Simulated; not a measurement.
# Rb2O6N2, r2SCAN: a self-consistent calculation at fixed positions

Program: an electronic-structure code (development build), plane waves with its own PAW datasets. The cell is strained, with displaced atoms. It was generated, and needn't be a real material.

## Input

Lengths are in Å, energies in eV and positions fractional. Keys for the starting density, mixing and convergence are left out.

```yaml
crystal:
  lattice:
    - [5.584168, 0.020971, 0.002568]
    - [0.019172, 5.270846, 0.004263]
    - [0.002174, 0.003948, 4.745301]
  atoms:
    - { symbol: Rb, position: [0.995984, 0.499578, 0.599315] }
    - { symbol: Rb, position: [0.503738, 0.000511, 0.399014] }
    - { symbol: O, position: [0.000132, 0.996254, 0.262153] }
    - { symbol: O, position: [0.497072, 0.506569, 0.738236] }
    - { symbol: O, position: [0.189893, 0.995057, 0.870368] }
    - { symbol: O, position: [0.808145, 0.00365, 0.875815] }
    - { symbol: O, position: [0.688021, 0.496291, 0.125123] }
    - { symbol: O, position: [0.318425, 0.496536, 0.132078] }
    - { symbol: "N", position: [0.998758, 0.011559, 0.99459] }
    - { symbol: "N", position: [0.498052, 0.499298, 0.994872] }
kpoints:
  mp_grid: { grid: [3, 4, 4], shift: [0.0, 0.0, 0.0] }
magnetization:
  spin_polarized: false
scf:
  occupations: { method: fermi_dirac }
  lower_state_search: "off"
hamiltonian:
  pseudopotentials: { kind: paw }
  xc: r2scan
basis:
  ecutwfc: 500
```

## Result

- Free energy: -10731.5589 eV per cell, -1073.1559 eV per atom (its zero depends on the PAW datasets)
- Energy extrapolated to zero smearing: -10731.5589 eV per cell
- Valence electrons: 64
- k-points at the start of the run: 26
- Spin: not polarised

Electrons near each atom are the smooth valence density's integral over a sphere (radii in Å: Rb 1.40, O 0.95, N 1.02). The spheres may overlap, only waves up to 11 Å⁻¹ are summed, and the values aren't ionic charges.

| Atom | Electrons |
|---|---|
| Rb 1 | 7.48 |
| Rb 2 | 7.48 |
| O 3 | 5.98 |
| O 4 | 6.10 |
| O 5 | 6.08 |
| O 6 | 6.12 |
| O 7 | 6.08 |
| O 8 | 6.15 |
| N 9 | 6.98 |
| N 10 | 7.21 |

Long-wave Fourier components of the smooth valence density, as the integral over the cell of the density times exp(-iG·r), in electrons:

| h k l | d, Å | Re | Im |
|---|---|---|---|
| 1 0 0 | 5.584 | -0.38 | 0.33 |
| 0 1 0 | 5.271 | -0.02 | -0.20 |
| 0 0 1 | 4.745 | 11.5 | 0.07 |
| 1 1 0 | 3.847 | 14.1 | -0.14 |
| 1 -1 0 | 3.819 | 13.5 | 0.28 |
| 1 0 1 | 3.618 | -0.13 | 1.75 |
| 1 0 -1 | 3.614 | -0.35 | -1.50 |
| 0 1 1 | 3.530 | -0.21 | -2.04 |
| 0 1 -1 | 3.524 | 0.32 | 1.29 |
| 1 1 1 | 2.991 | 17.0 | -0.01 |
| 1 1 -1 | 2.986 | 15.9 | -0.25 |
| 1 -1 -1 | 2.976 | 16.3 | 0.31 |
| 1 -1 1 | 2.974 | 15.9 | -0.09 |
| 2 0 0 | 2.792 | 9.07 | 0.41 |

This state isn't known to be the ground state.
